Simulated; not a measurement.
# NaIO3, a composed functional: a self-consistent calculation at fixed positions

Program: an electronic-structure code (development build), plane waves with its own PAW datasets. The cell matches entry 1010597 of the Crystallography Open Database, at 1.028 times its volume per atom.

## Input

Lengths are in Å, energies in eV and positions fractional. Keys for the starting density, mixing and convergence are left out.

```yaml
crystal:
  lattice:
    - [2.901988, 3.214898, 0.0]
    - [2.901988, -3.214898, 0.0]
    - [0.0, 0.0, -4.088018]
  atoms:
    - { symbol: Na, position: [0.0, 0.0, 0.0] }
    - { symbol: I, position: [0.5, 0.5, 0.5] }
    - { symbol: O, position: [0.0, 0.0, 0.5] }
    - { symbol: O, position: [0.5, 0.0, 0.0] }
    - { symbol: O, position: [0.0, 0.5, 0.0] }
kpoints:
  mp_grid: { grid: [3, 3, 3], shift: [0, 0, 0] }
magnetization:
  spin_polarized: false
scf:
  occupations: { method: fermi_dirac }
hamiltonian:
  pseudopotentials: { kind: paw }
  xc:
    exchange: pbe
    correlation: pbe
    exx: { coeff: 0.29, omega: 0.149 }
basis:
  ecutwfc: 420
```

## Result

The hybrid ran on the mesh above. Its free energy and density were then corrected to a 4×4×5 mesh, by adding the change that a PBE run showed between the two meshes.

- Free energy: -10690.7988 eV per cell, -2138.1598 eV per atom (its zero depends on the PAW datasets)
- Valence electrons: 44
- k-points at the start of the run: 8
- Spin: not polarised

Electrons near each atom are the smooth valence density's integral over a sphere (radii in Å: Na 1.40, I 1.40, O 0.95). The spheres may overlap, only waves up to 11 Å⁻¹ are summed, and the values aren't ionic charges.

| Atom | Electrons |
|---|---|
| Na 1 | 9.16 |
| I 2 | 14.42 |
| O 3 | 5.31 |
| O 4 | 5.29 |
| O 5 | 5.29 |

Long-wave Fourier components of the smooth valence density, as the integral over the cell of the density times exp(-iG·r), in electrons:

| h k l | d, Å | Re | Im |
|---|---|---|---|
| 0 1 0 | 4.308 | 0.40 | 0.00 |
| 1 0 0 | 4.308 | 0.40 | 0.00 |
| 0 0 1 | 4.088 | 0.47 | 0.00 |
| 1 -1 0 | 3.215 | 12.8 | 0.00 |
| 0 1 1 | 2.966 | 12.2 | 0.00 |
| 0 1 -1 | 2.966 | 12.2 | 0.00 |
| 1 0 1 | 2.966 | 12.2 | 0.00 |
| 1 0 -1 | 2.966 | 12.2 | 0.00 |
| 1 1 0 | 2.902 | 12.0 | 0.00 |
| 1 -1 1 | 2.527 | -13.6 | 0.00 |
| 1 -1 -1 | 2.527 | -13.6 | 0.00 |
| 1 1 1 | 2.366 | -12.7 | 0.00 |
| 1 1 -1 | 2.366 | -12.7 | 0.00 |
| 0 2 0 | 2.154 | 22.5 | 0.00 |

This state isn't known to be the ground state.
